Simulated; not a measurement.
# Nd2Cr2As2O2, PBE: a self-consistent calculation at fixed positions

Program: an electronic-structure code (development build), plane waves with its own PAW datasets. The cell is strained, with displaced atoms. It was generated, and needn't be a real material.

## Input

Lengths are in Å, energies in eV and positions fractional. Keys for the starting density, mixing and convergence are left out.

```yaml
crystal:
  lattice:
    - [3.799857, 0.038742, -0.009308]
    - [0.038742, 3.94817, -0.007386]
    - [-0.020811, -0.016514, 8.70563]
  atoms:
    - { symbol: Nd, position: [0.245586, 0.291871, 0.136303] }
    - { symbol: Nd, position: [0.723976, 0.739057, 0.875306] }
    - { symbol: Cr, position: [0.767574, 0.242436, 0.496974] }
    - { symbol: Cr, position: [0.255548, 0.767012, 0.505014] }
    - { symbol: As, position: [0.250997, 0.238289, 0.669963] }
    - { symbol: As, position: [0.727865, 0.73828, 0.336084] }
    - { symbol: O, position: [0.762121, 0.19654, 0.006693] }
    - { symbol: O, position: [0.27836, 0.767383, 0.002154] }
kpoints:
  mp_grid: { grid: [5, 5, 2], shift: [0.0, 0.5, 0.0] }
magnetization:
  spin_polarized: false
scf:
  occupations: { method: fermi_dirac, width: 0.0637 }
  lower_state_search: "off"
hamiltonian:
  pseudopotentials: { kind: paw }
  xc: pbe
basis:
  ecutwfc: 420
```

## Result

- Free energy: -32268.9614 eV per cell, -4033.6202 eV per atom (its zero depends on the PAW datasets)
- Energy extrapolated to zero smearing: -32268.6888 eV per cell
- Valence electrons: 98
- k-points at the start of the run: 26
- Spin: not polarised

Electrons near each atom are the smooth valence density's integral over a sphere (radii in Å: Nd 1.40, Cr 1.40, As 1.40, O 0.95). The spheres may overlap, only waves up to 11 Å⁻¹ are summed, and the values aren't ionic charges.

| Atom | Electrons |
|---|---|
| Nd 1 | 11.73 |
| Nd 2 | 11.86 |
| Cr 3 | 13.63 |
| Cr 4 | 13.65 |
| As 5 | 14.42 |
| As 6 | 14.46 |
| O 7 | 5.76 |
| O 8 | 5.79 |

Long-wave Fourier components of the smooth valence density, as the integral over the cell of the density times exp(-iG·r), in electrons:

| h k l | d, Å | Re | Im |
|---|---|---|---|
| 0 0 1 | 8.706 | -11.9 | -0.51 |
| 0 0 2 | 4.353 | 19.7 | -0.30 |
| 0 1 0 | 3.947 | 1.04 | 0.49 |
| 1 0 0 | 3.799 | -2.52 | -0.20 |
| 0 1 -1 | 3.600 | -8.43 | -2.06 |
| 0 1 1 | 3.590 | 6.03 | 3.10 |
| 1 0 -1 | 3.488 | -9.62 | 0.01 |
| 1 0 1 | 3.476 | 7.19 | 0.31 |
| 0 1 -2 | 2.929 | 32.4 | 1.97 |
| 0 1 2 | 2.919 | -25.1 | 1.46 |
| 0 0 3 | 2.902 | 0.49 | -0.45 |
| 1 0 -2 | 2.869 | 30.5 | 3.87 |
| 1 0 2 | 2.856 | -28.6 | -0.68 |
| 1 1 0 | 2.765 | -4.43 | -4.60 |

This state isn't known to be the ground state. Spin polarisation was switched off, and a magnetic state may lie much lower.
